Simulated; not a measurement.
# YCl2Pt2, a composed functional: a self-consistent calculation at fixed positions

Program: an electronic-structure code (development build), plane waves with its own PAW datasets. The cell is a known structure type with other elements put in, then strained and with its atoms displaced. It was generated, and needn't be a real material.

## Input

Lengths are in Å, energies in eV and positions fractional. Keys for the starting density, mixing and convergence are left out.

```yaml
crystal:
  lattice:
    - [0.093584, 4.485252, 0.004604]
    - [4.531062, 0.093584, 0.035223]
    - [2.270784, 2.283988, -5.326196]
  atoms:
    - { symbol: "Y", position: [0.969758, 0.986986, 0.013457] }
    - { symbol: Cl, position: [0.392367, 0.356763, 0.25499] }
    - { symbol: Cl, position: [0.620268, 0.602119, 0.751418] }
    - { symbol: Pt, position: [0.764487, 0.208563, 0.506428] }
    - { symbol: Pt, position: [0.280524, 0.77109, 0.488455] }
kpoints:
  mp_grid: { grid: [3, 3, 2], shift: [0, 0, 0] }
magnetization:
  spin_polarized: false
scf:
  occupations: { method: methfessel_paxton, width: 0.068 }
hamiltonian:
  pseudopotentials: { kind: paw }
  xc: { exchange: pbesol, correlation: pbesol, exx: { coeff: 0.35 } }
basis:
  ecutwfc: 420
```

## Result

The hybrid ran on the mesh above. Its free energy and density were then corrected to a 4×4×4 mesh, by adding the change that a PBEsol run showed between the two meshes.

- Free energy: -30832.3102 eV per cell, -6166.4620 eV per atom (its zero depends on the PAW datasets)
- Valence electrons: 61
- k-points at the start of the run: 10
- Spin: not polarised

Electrons near each atom are the smooth valence density's integral over a sphere (radii in Å: Y 1.40, Cl 1.28, Pt 1.40). The spheres may overlap, only waves up to 11 Å⁻¹ are summed, and the values aren't ionic charges.

| Atom | Electrons |
|---|---|
| Y 1 | 8.43 |
| Cl 2 | 6.29 |
| Cl 3 | 6.27 |
| Pt 4 | 16.89 |
| Pt 5 | 16.90 |

Long-wave Fourier components of the smooth valence density, as its integral over the cell times exp(-iG·r), in electrons:

| h k l | d, Å | Re | Im |
|---|---|---|---|
| 0 0 1 | 5.346 | -22.7 | -1.18 |
| 0 1 0 | 4.193 | 5.35 | 0.01 |
| 0 1 1 | 4.146 | -3.63 | -1.08 |
| 1 0 0 | 4.136 | -1.95 | 1.83 |
| 1 0 1 | 4.131 | 0.32 | 1.11 |
| 1 1 1 | 3.254 | -9.84 | 3.02 |
| 1 -1 0 | 3.121 | -9.46 | 3.96 |
| 0 1 -1 | 2.822 | 3.69 | 1.17 |
| 1 1 0 | 2.795 | 24.9 | -0.22 |
| 1 0 -1 | 2.792 | 10.5 | 0.83 |
| 1 0 2 | 2.787 | 10.5 | -0.45 |
| 0 1 2 | 2.780 | 10.6 | 0.11 |
| 1 1 2 | 2.764 | 23.9 | -0.43 |
| 1 -1 1 | 2.707 | 23.2 | -3.43 |

This state isn't known to be the ground state.
